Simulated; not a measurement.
# SnAuCd2Se4, revPBE: a self-consistent calculation at fixed positions

Program: an electronic-structure code (development build), plane waves with its own PAW datasets. The cell is a known structure type with other elements put in, at an estimated volume, with no exact symmetry. It was generated, and needn't be a real material.

## Input

Lengths are in Å, energies in eV and positions fractional. Keys for the starting density, mixing and convergence are left out.

```yaml
crystal:
  lattice:
    - [-3.54687238, 3.68414311, 3.20982857]
    - [3.70439201, -3.81916472, 3.54944717]
    - [3.63525185, 3.9075432, -3.36657842]
  atoms:
    - { symbol: Sn, position: [0.500295, 0.492779, 0.006262] }
    - { symbol: Au, position: [0.002216, 0.002292, 0.998365] }
    - { symbol: Cd, position: [0.493737, 0.999978, 0.480443] }
    - { symbol: Cd, position: [0.000617, 0.511451, 0.511994] }
    - { symbol: Se, position: [0.561337, 0.550633, 0.643612] }
    - { symbol: Se, position: [0.425729, 0.086519, 0.985915] }
    - { symbol: Se, position: [0.898292, 0.894194, 0.329685] }
    - { symbol: Se, position: [0.106519, 0.418208, 0.016751] }
kpoints:
  mp_grid: { grid: [4, 4, 4], shift: [0.0, 0.0, 0.0] }
magnetization:
  spin_polarized: false
scf:
  occupations: { method: fermi_dirac, width: 0.0117 }
  lower_state_search: "off"
hamiltonian:
  pseudopotentials: { kind: paw }
  xc: revpbe
basis:
  ecutwfc: 420
```

## Result

- Free energy: -57602.4342 eV per cell, -7200.3043 eV per atom (its zero depends on the PAW datasets)
- Energy extrapolated to zero smearing: -57602.4330 eV per cell
- Valence electrons: 137
- k-points at the start of the run: 36
- Spin: not polarised

Electrons near each atom are the smooth valence density's integral over a sphere (radii in Å: Sn 1.40, Au 1.40, Cd 1.40, Se 1.40). The spheres may overlap, only waves up to 11 Å⁻¹ are summed, and the values aren't ionic charges.

| Atom | Electrons |
|---|---|
| Sn 1 | 12.73 |
| Au 2 | 18.04 |
| Cd 3 | 18.50 |
| Cd 4 | 18.52 |
| Se 5 | 15.02 |
| Se 6 | 15.19 |
| Se 7 | 15.13 |
| Se 8 | 15.31 |

Long-wave Fourier components of the smooth valence density, as its integral over the cell times exp(-iG·r), in electrons:

| h k l | d, Å | Re | Im |
|---|---|---|---|
| 0 0 1 | 5.339 | 5.49 | -2.61 |
| 1 -1 0 | 5.207 | 8.01 | -2.55 |
| 0 1 -1 | 5.149 | 3.65 | -2.31 |
| 0 1 0 | 5.091 | 2.33 | -0.61 |
| 1 0 0 | 4.941 | 1.56 | -2.27 |
| 1 0 -1 | 4.849 | 3.01 | -3.29 |
| 1 -1 1 | 3.793 | 31.6 | 2.05 |
| 1 -1 -1 | 3.666 | 26.0 | 3.52 |
| 1 1 -1 | 3.374 | 4.36 | -3.46 |
| 1 -2 1 | 3.062 | 0.36 | -29.8 |
| 0 1 -2 | 3.057 | 3.47 | -42.3 |
| 1 0 1 | 3.022 | 6.58 | -31.2 |
| 0 1 1 | 3.021 | 8.91 | -33.9 |
| 1 -2 0 | 3.015 | -0.16 | -29.2 |

This state isn't known to be the ground state.
